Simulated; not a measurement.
# S4Al2Cd, PBE: a self-consistent calculation at fixed positions

Program: an electronic-structure code (development build), plane waves with its own PAW datasets. The cell is a known structure type with other elements put in, at an estimated volume. It was generated, and needn't be a real material.

## Input

Lengths are in Å, energies in eV and positions fractional. Keys for the starting density, mixing and convergence are left out.

```yaml
crystal:
  lattice:
    - [0.0, 5.517576, 0.0]
    - [5.517576, 0.0, 0.0]
    - [2.758788, 2.758788, -5.126823]
  atoms:
    - { symbol: S, position: [0.405, 0.405, 0.73] }
    - { symbol: S, position: [0.595, 0.135, 0.27] }
    - { symbol: S, position: [0.865, 0.865, 0.73] }
    - { symbol: S, position: [0.135, 0.595, 0.27] }
    - { symbol: Al, position: [0.75, 0.25, 0.5] }
    - { symbol: Al, position: [0.5, 0.5, 0.0] }
    - { symbol: Cd, position: [0.0, 0.0, 0.0] }
kpoints:
  mp_grid: { grid: [4, 4, 4], shift: [0.0, 0.0, 0.0] }
magnetization:
  spin_polarized: false
scf:
  occupations: { method: fermi_dirac, width: 0.0539 }
  lower_state_search: "off"
hamiltonian:
  pseudopotentials: { kind: paw }
  xc: pbe
basis:
  ecutwfc: 420
```

## Result

- Free energy: -12944.5221 eV per cell, -1849.2174 eV per atom (its zero depends on the PAW datasets)
- Energy extrapolated to zero smearing: -12944.5221 eV per cell
- Valence electrons: 50
- k-points at the start of the run: 14
- Spin: not polarised

Electrons near each atom are the smooth valence density's integral over a sphere (radii in Å: S 1.32, Al 1.40, Cd 1.40). The spheres may overlap, only waves up to 11 Å⁻¹ are summed, and the values aren't ionic charges.

| Atom | Electrons |
|---|---|
| S 1 | 5.45 |
| S 2 | 5.45 |
| S 3 | 5.45 |
| S 4 | 5.45 |
| Al 5 | 2.41 |
| Al 6 | 2.47 |
| Cd 7 | 18.79 |

Long-wave Fourier components of the smooth valence density, as its integral over the cell times exp(-iG·r), in electrons:

| h k l | d, Å | Re | Im |
|---|---|---|---|
| 0 0 1 | 5.127 | 14.8 | 0.00 |
| 0 1 0 | 4.859 | 13.8 | -1.44 |
| 0 1 1 | 4.859 | 13.8 | 1.44 |
| 1 0 0 | 4.859 | 13.8 | 1.44 |
| 1 0 1 | 4.859 | 13.8 | -1.44 |
| 1 1 1 | 3.901 | 15.6 | 0.00 |
| 1 -1 0 | 3.901 | 15.6 | 0.00 |
| 1 1 0 | 3.105 | 14.8 | 11.1 |
| 1 1 2 | 3.105 | 14.8 | -11.1 |
| 1 -1 1 | 3.105 | 14.8 | 11.1 |
| 1 -1 -1 | 3.105 | 14.8 | -11.1 |
| 0 1 2 | 2.906 | 13.9 | -0.25 |
| 0 1 -1 | 2.906 | 13.9 | 0.25 |
| 1 0 2 | 2.906 | 13.9 | 0.25 |

This state isn't known to be the ground state.
